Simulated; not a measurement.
# Cs4Si2P4, PBE: a self-consistent calculation at fixed positions

Program: an electronic-structure code (development build), plane waves with its own PAW datasets. The cell is strained, with displaced atoms. It was generated, and needn't be a real material.

## Input

Lengths are in Å, energies in eV and positions fractional. Keys for the starting density, mixing and convergence are left out.

```yaml
crystal:
  lattice:
    - [-0.112669, 0.016359, 6.330662]
    - [7.240078, -3.795639, 3.027037]
    - [7.321776, 3.737005, -3.283925]
  atoms:
    - { symbol: Cs, position: [0.335834, 0.037972, 0.699187] }
    - { symbol: Cs, position: [0.727188, 0.993496, 0.309297] }
    - { symbol: Cs, position: [0.171862, 0.670434, 0.021987] }
    - { symbol: Cs, position: [0.822408, 0.331934, 0.949017] }
    - { symbol: Si, position: [0.283914, 0.51931, 0.489417] }
    - { symbol: Si, position: [0.760494, 0.5142, 0.450337] }
    - { symbol: P, position: [0.328178, 0.728131, 0.447044] }
    - { symbol: P, position: [0.625498, 0.311067, 0.509249] }
    - { symbol: P, position: [0.169971, 0.433205, 0.735085] }
    - { symbol: P, position: [0.872393, 0.551571, 0.290274] }
kpoints:
  mp_grid: { grid: [4, 3, 3], shift: [0.0, 0.0, 0.0] }
magnetization:
  spin_polarized: false
scf:
  occupations: { method: fermi_dirac }
  lower_state_search: "off"
hamiltonian:
  pseudopotentials: { kind: paw }
  xc: pbe
basis:
  ecutwfc: 420
```

## Result

- Free energy: -26977.7034 eV per cell, -2697.7703 eV per atom (its zero depends on the PAW datasets)
- Energy extrapolated to zero smearing: -26977.7029 eV per cell
- Valence electrons: 64
- k-points at the start of the run: 19
- Spin: not polarised

Electrons near each atom are the smooth valence density's integral over a sphere (radii in Å: Cs 1.40, Si 1.40, P 1.39). The spheres may overlap, only waves up to 11 Å⁻¹ are summed, and the values aren't ionic charges.

| Atom | Electrons |
|---|---|
| Cs 1 | 6.70 |
| Cs 2 | 6.71 |
| Cs 3 | 6.70 |
| Cs 4 | 6.70 |
| Si 5 | 4.14 |
| Si 6 | 4.14 |
| P 7 | 4.88 |
| P 8 | 4.73 |
| P 9 | 4.41 |
| P 10 | 5.06 |

Long-wave Fourier components of the smooth valence density, as its integral over the cell times exp(-iG·r), in electrons:

| h k l | d, Å | Re | Im |
|---|---|---|---|
| 0 1 1 | 7.277 | 7.87 | 0.36 |
| 0 1 0 | 6.723 | -9.35 | -0.77 |
| 0 0 1 | 6.679 | -7.00 | -0.79 |
| 1 0 -1 | 5.880 | -3.09 | 1.56 |
| 1 1 0 | 5.729 | 2.67 | 2.45 |
| 1 0 0 | 4.861 | 1.05 | -0.33 |
| 1 1 -1 | 4.838 | -4.47 | 2.36 |
| 1 -1 -1 | 4.104 | -8.30 | 0.89 |
| 0 2 1 | 4.096 | -11.4 | -0.92 |
| 1 0 -2 | 4.070 | 9.19 | -2.13 |
| 0 1 2 | 4.067 | -11.1 | -0.90 |
| 1 2 0 | 3.989 | -8.06 | 2.00 |
| 1 1 1 | 3.983 | 6.54 | -2.78 |
| 1 -1 -2 | 3.918 | -3.85 | 1.31 |

This state isn't known to be the ground state.
